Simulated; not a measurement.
# S4Lu4, PBE: a self-consistent calculation at fixed positions

Program: an electronic-structure code (development build), plane waves with its own PAW datasets. The cell is strained, with displaced atoms. It was generated, and needn't be a real material.

## Input

Lengths are in Å, energies in eV and positions fractional. Keys for the starting density, mixing and convergence are left out.

```yaml
crystal:
  lattice:
    - [-5.322701, -0.134865, 0.049553]
    - [-0.049553, -0.001515, 5.372854]
    - [2.771439, 5.413023, 2.660136]
  atoms:
    - { symbol: S, position: [0.724927, 0.253523, 0.486017] }
    - { symbol: S, position: [0.222877, 0.768609, 0.497175] }
    - { symbol: S, position: [0.983621, 0.518995, 0.005288] }
    - { symbol: S, position: [0.534243, 0.00911, 0.051696] }
    - { symbol: Lu, position: [0.008045, 0.984047, 0.010427] }
    - { symbol: Lu, position: [0.515552, 0.481071, 0.044091] }
    - { symbol: Lu, position: [0.732046, 0.725336, 0.468348] }
    - { symbol: Lu, position: [0.29478, 0.236994, 0.537511] }
kpoints:
  mp_grid: { grid: [4, 4, 4], shift: [0.0, 0.5, 0.5] }
magnetization:
  spin_polarized: false
scf:
  occupations: { method: methfessel_paxton, width: 0.027 }
  lower_state_search: "off"
hamiltonian:
  pseudopotentials: { kind: paw }
  xc: pbe
basis:
  ecutwfc: 420
```

## Result

- Free energy: -62550.5106 eV per cell, -7818.8138 eV per atom (its zero depends on the PAW datasets)
- Energy extrapolated to zero smearing: -62550.5103 eV per cell
- Valence electrons: 124
- k-points at the start of the run: 32
- Spin: not polarised

Electrons near each atom are the smooth valence density's integral over a sphere (radii in Å: S 1.32, Lu 1.40). The spheres may overlap, only waves up to 11 Å⁻¹ are summed, and the values aren't ionic charges.

| Atom | Electrons |
|---|---|
| S 1 | 5.73 |
| S 2 | 5.56 |
| S 3 | 5.54 |
| S 4 | 5.76 |
| Lu 5 | 23.07 |
| Lu 6 | 23.18 |
| Lu 7 | 23.29 |
| Lu 8 | 23.05 |

Long-wave Fourier components of the smooth valence density, as the integral over the cell of the density times exp(-iG·r), in electrons:

| h k l | d, Å | Re | Im |
|---|---|---|---|
| 0 0 1 | 5.341 | -0.08 | -8.77 |
| 1 0 -1 | 4.859 | -0.91 | -3.36 |
| 0 1 1 | 4.800 | 9.85 | 4.17 |
| 0 1 0 | 4.799 | -1.06 | -0.29 |
| 1 0 0 | 4.667 | -8.01 | 3.10 |
| 1 1 0 | 3.814 | 1.15 | 1.85 |
| 1 -1 -1 | 3.744 | 0.62 | 6.39 |
| 1 1 -1 | 3.159 | 58.3 | 8.70 |
| 1 -1 -2 | 3.119 | 56.8 | -3.09 |
| 1 1 1 | 3.052 | 55.1 | -3.30 |
| 1 0 -2 | 3.030 | 10.6 | -7.32 |
| 1 -1 0 | 3.016 | 56.8 | -14.7 |
| 0 1 2 | 2.968 | -13.9 | 4.22 |
| 0 1 -1 | 2.968 | -5.19 | -3.72 |

This state isn't known to be the ground state.
